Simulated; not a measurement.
# Ba3Pd3Sb2, r2SCAN: a self-consistent calculation at fixed positions

Program: an electronic-structure code (development build), plane waves with its own PAW datasets. The cell is a known structure type with other elements put in, at an estimated volume. It was generated, and needn't be a real material.

## Input

Lengths are in Å, energies in eV and positions fractional. Keys for the starting density, mixing and convergence are left out.

```yaml
crystal:
  lattice:
    - [6.11324423, 0.0, 0.0]
    - [-3.05662211, 5.29422998, 0.0]
    - [-3.05662211, 1.76474299, 7.07523771]
  atoms:
    - { symbol: Ba, position: [0.5, 0.5, 0.5] }
    - { symbol: Pd, position: [0.5, 0.0, 0.0] }
    - { symbol: Pd, position: [0.0, 0.5, 0.0] }
    - { symbol: Pd, position: [0.5, 0.5, 0.0] }
    - { symbol: Sb, position: [0.2423, 0.7577, 0.7269] }
    - { symbol: Sb, position: [0.7577, 0.2423, 0.2731] }
    - { symbol: Ba, position: [0.0807, 0.9193, 0.2421] }
    - { symbol: Ba, position: [0.9193, 0.0807, 0.7579] }
kpoints:
  mp_grid: { grid: [4, 4, 3], shift: [0.0, 0.0, 0.0] }
magnetization:
  spin_polarized: false
scf:
  occupations: { method: fermi_dirac }
  lower_state_search: "off"
hamiltonian:
  pseudopotentials: { kind: paw }
  xc: r2scan
basis:
  ecutwfc: 500
```

## Result

- Free energy: -51856.2430 eV per cell, -6482.0304 eV per atom (its zero depends on the PAW datasets)
- Energy extrapolated to zero smearing: -51856.2151 eV per cell
- Valence electrons: 114
- k-points at the start of the run: 17
- Spin: not polarised

Electrons near each atom are the smooth valence density's integral over a sphere (radii in Å: Ba 1.40, Pd 1.40, Sb 1.40). The spheres may overlap, only waves up to 11 Å⁻¹ are summed, and the values aren't ionic charges.

| Atom | Electrons |
|---|---|
| Ba 1 | 7.33 |
| Pd 2 | 17.32 |
| Pd 3 | 17.32 |
| Pd 4 | 17.32 |
| Sb 5 | 13.31 |
| Sb 6 | 13.31 |
| Ba 7 | 7.39 |
| Ba 8 | 7.39 |

Long-wave Fourier components of the smooth valence density, as its integral over the cell times exp(-iG·r), in electrons:

| h k l | d, Å | Re | Im |
|---|---|---|---|
| 0 0 1 | 7.075 | 38.9 | 0.00 |
| 0 1 0 | 5.137 | -9.29 | 0.00 |
| 1 0 0 | 5.137 | -9.29 | 0.00 |
| 1 -1 -1 | 5.137 | -9.30 | 0.00 |
| 0 1 1 | 4.737 | -26.3 | 0.00 |
| 1 0 -1 | 4.737 | -26.3 | 0.00 |
| 1 -1 0 | 4.737 | -26.3 | 0.00 |
| 0 1 -1 | 3.748 | 7.49 | 0.00 |
| 1 0 1 | 3.748 | 7.49 | 0.00 |
| 1 -1 -2 | 3.748 | 7.50 | 0.00 |
| 0 0 2 | 3.538 | 15.5 | 0.00 |
| 0 1 2 | 3.312 | -18.2 | 0.00 |
| 1 0 -2 | 3.312 | -18.2 | 0.00 |
| 1 -1 1 | 3.312 | -18.2 | 0.00 |

This state isn't known to be the ground state.
